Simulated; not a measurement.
# TeHo, PBEsol: a self-consistent calculation at fixed positions

Program: an electronic-structure code (development build), plane waves with its own PAW datasets. The cell is disordered. It was generated, and needn't be a real material.

## Input

Lengths are in Å, energies in eV and positions fractional. Keys for the starting density, mixing and convergence are left out.

```yaml
crystal:
  lattice:
    - [4.43211, 0.170744, 0.112383]
    - [-0.235849, 3.499377, -0.316096]
    - [-0.105357, 0.340433, 3.687877]
  atoms:
    - { symbol: Te, position: [0.80739, 0.605768, 0.122839] }
    - { symbol: Ho, position: [0.36849, 0.157216, 0.624715] }
kpoints:
  mp_grid: { grid: [4, 5, 5], shift: [0.0, 0.0, 0.0] }
magnetization:
  spin_polarized: false
scf:
  occupations: { method: tetrahedron }
  lower_state_search: "off"
hamiltonian:
  pseudopotentials: { kind: paw }
  xc: pbesol
basis:
  ecutwfc: 420
```

## Result

- Free energy: -18109.0573 eV per cell, -9054.5287 eV per atom (its zero depends on the PAW datasets)
- Valence electrons: 37
- k-points at the start of the run: 51
- Spin: not polarised

Electrons near each atom are the smooth valence density's integral over a sphere (radii in Å: Te 1.40, Ho 1.40). The spheres may overlap, only waves up to 11 Å⁻¹ are summed, and the values aren't ionic charges.

| Atom | Electrons |
|---|---|
| Te 1 | 14.17 |
| Ho 2 | 18.96 |

Long-wave Fourier components of the smooth valence density, as its integral over the cell times exp(-iG·r), in electrons:

| h k l | d, Å | Re | Im |
|---|---|---|---|
| 1 0 0 | 4.435 | -7.02 | -0.73 |
| 0 0 1 | 3.705 | -2.97 | 3.14 |
| 0 1 0 | 3.520 | -0.22 | -5.91 |
| 1 0 1 | 2.844 | 21.2 | 4.34 |
| 1 0 -1 | 2.843 | -4.07 | 21.3 |
| 1 -1 0 | 2.800 | 5.77 | -21.0 |
| 1 1 0 | 2.716 | -19.8 | -2.38 |
| 0 1 1 | 2.557 | 1.34 | 19.8 |
| 0 1 -1 | 2.547 | -19.8 | 1.59 |
| 1 -1 -1 | 2.237 | -3.17 | 2.28 |
| 1 -1 1 | 2.231 | 2.41 | 3.10 |
| 2 0 0 | 2.217 | -5.95 | 15.1 |
| 1 1 1 | 2.194 | -0.31 | -7.04 |
| 1 1 -1 | 2.187 | 6.86 | -0.29 |

This state isn't known to be the ground state.
